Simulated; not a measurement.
# Mn2Al2F10, r2SCAN: a self-consistent calculation at fixed positions

Program: an electronic-structure code (development build), plane waves with its own PAW datasets. The cell is a known structure type with other elements put in, at an estimated volume. It was generated, and needn't be a real material.

## Input

Lengths are in Å, energies in eV and positions fractional. Keys for the starting density, mixing and convergence are left out.

```yaml
crystal:
  lattice:
    - [4.287563, 3.141516, 0.0]
    - [4.287563, -3.141516, 0.0]
    - [3.168932, 0.0, -6.65576]
  atoms:
    - { symbol: Mn, position: [0.5333, 0.4667, 0.75] }
    - { symbol: Mn, position: [0.4667, 0.5333, 0.25] }
    - { symbol: Al, position: [0.0, 0.0, 0.0] }
    - { symbol: Al, position: [0.0, 0.0, 0.5] }
    - { symbol: F, position: [0.9203, 0.0797, 0.75] }
    - { symbol: F, position: [0.0797, 0.9203, 0.25] }
    - { symbol: F, position: [0.718, 0.313, 0.0334] }
    - { symbol: F, position: [0.687, 0.282, 0.4666] }
    - { symbol: F, position: [0.282, 0.687, 0.9666] }
    - { symbol: F, position: [0.313, 0.718, 0.5334] }
    - { symbol: F, position: [0.7273, 0.7933, 0.1235] }
    - { symbol: F, position: [0.2067, 0.2727, 0.3765] }
    - { symbol: F, position: [0.2727, 0.2067, 0.8765] }
    - { symbol: F, position: [0.7933, 0.7273, 0.6235] }
kpoints:
  mp_grid: { grid: [4, 4, 3], shift: [0.5, 0.5, 0.0] }
magnetization:
  spin_polarized: false
scf:
  occupations: { method: fermi_dirac }
  lower_state_search: "off"
hamiltonian:
  pseudopotentials: { kind: paw }
  xc: r2scan
basis:
  ecutwfc: 500
```

## Result

- Free energy: -16995.6452 eV per cell, -1213.9747 eV per atom (its zero depends on the PAW datasets)
- Energy extrapolated to zero smearing: -16995.3882 eV per cell
- Valence electrons: 106
- k-points at the start of the run: 16
- Spin: not polarised

Electrons near each atom are the smooth valence density's integral over a sphere (radii in Å: Mn 1.40, Al 1.40, F 0.96). The spheres may overlap, only waves up to 11 Å⁻¹ are summed, and the values aren't ionic charges.

| Atom | Electrons |
|---|---|
| Mn 1 | 14.07 |
| Mn 2 | 14.07 |
| Al 3 | 3.40 |
| Al 4 | 3.40 |
| F 5 | 6.80 |
| F 6 | 6.80 |
| F 7 | 6.75 |
| F 8 | 6.75 |
| F 9 | 6.75 |
| F 10 | 6.75 |
| F 11 | 6.77 |
| F 12 | 6.77 |
| F 13 | 6.77 |
| F 14 | 6.77 |

Long-wave Fourier components of the smooth valence density, as the integral over the cell of the density times exp(-iG·r), in electrons:

| h k l | d, Å | Re | Im |
|---|---|---|---|
| 0 1 0 | 4.879 | -16.7 | 0.00 |
| 1 0 0 | 4.879 | -16.7 | 0.00 |
| 0 1 1 | 4.569 | 7.32 | 0.00 |
| 1 0 1 | 4.569 | -7.32 | 0.00 |
| 1 1 0 | 3.871 | 36.3 | 0.00 |
| 0 1 -1 | 3.508 | -4.00 | 0.00 |
| 1 0 -1 | 3.508 | 4.00 | 0.00 |
| 1 1 2 | 3.328 | -10.8 | 0.00 |
| 0 0 2 | 3.328 | -10.7 | 0.00 |
| 0 1 2 | 3.179 | 28.1 | 0.00 |
| 1 0 2 | 3.179 | 28.1 | 0.00 |
| 1 -1 0 | 3.142 | 28.2 | 0.00 |
| 1 -1 1 | 2.841 | 2.60 | 0.00 |
| 1 -1 -1 | 2.841 | -2.60 | 0.00 |

This state isn't known to be the ground state. Spin polarisation was switched off, and a magnetic state may lie much lower.
